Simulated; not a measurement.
# Zr2Pd, a composed functional: a self-consistent calculation at fixed positions

Program: an electronic-structure code (development build), plane waves with its own PAW datasets. The cell matches entry 1522408 of the Crystallography Open Database, at 1.022 times its volume per atom.

## Input

Lengths are in Å, energies in eV and positions fractional. Keys for the starting density, mixing and convergence are left out.

```yaml
crystal:
  lattice:
    - [0.0, 3.333045, 0.0]
    - [3.333045, 0.0, 0.0]
    - [1.666522, 1.666522, -5.486136]
  atoms:
    - { symbol: Zr, position: [0.3446, 0.3446, 0.3108] }
    - { symbol: Zr, position: [0.6554, 0.6554, 0.6892] }
    - { symbol: Pd, position: [0.0, 0.0, 0.0] }
kpoints:
  mp_grid: { grid: [6, 6, 4], shift: [0.0, 0.0, 0.0] }
magnetization:
  spin_polarized: false
scf:
  occupations: { method: fermi_dirac, width: 0.0158 }
  lower_state_search: "off"
hamiltonian:
  pseudopotentials: { kind: paw }
  xc: { exchange: { rpbe: 0.36, rpw86: 0.64 }, correlation: lyp }
basis:
  ecutwfc: 420
```

## Result

- Free energy: -15422.5178 eV per cell, -5140.8393 eV per atom (its zero depends on the PAW datasets)
- Energy extrapolated to zero smearing: -15422.5165 eV per cell
- Valence electrons: 42
- k-points at the start of the run: 47
- Spin: not polarised

Electrons near each atom are the smooth valence density's integral over a sphere (radii in Å: Zr 1.40, Pd 1.40). The spheres may overlap, only waves up to 11 Å⁻¹ are summed, and the values aren't ionic charges.

| Atom | Electrons |
|---|---|
| Zr 1 | 10.05 |
| Zr 2 | 10.05 |
| Pd 3 | 17.42 |

Long-wave Fourier components of the smooth valence density, as its integral over the cell times exp(-iG·r), in electrons:

| h k l | d, Å | Re | Im |
|---|---|---|---|
| 0 0 1 | 5.486 | 8.55 | 0.00 |
| 0 1 0 | 3.189 | 5.17 | 0.00 |
| 0 1 1 | 3.189 | 5.17 | 0.00 |
| 1 0 0 | 3.189 | 5.17 | 0.00 |
| 1 0 1 | 3.189 | 5.17 | 0.00 |
| 0 0 2 | 2.743 | 3.26 | 0.00 |
| 0 1 2 | 2.463 | 18.5 | 0.00 |
| 0 1 -1 | 2.463 | 18.5 | 0.00 |
| 1 0 2 | 2.463 | 18.5 | 0.00 |
| 1 0 -1 | 2.463 | 18.5 | 0.00 |
| 1 1 1 | 2.357 | 17.6 | 0.00 |
| 1 -1 0 | 2.357 | 17.6 | 0.00 |
| 1 1 0 | 2.166 | 5.58 | 0.00 |
| 1 1 2 | 2.166 | 5.57 | 0.00 |

This state isn't known to be the ground state.
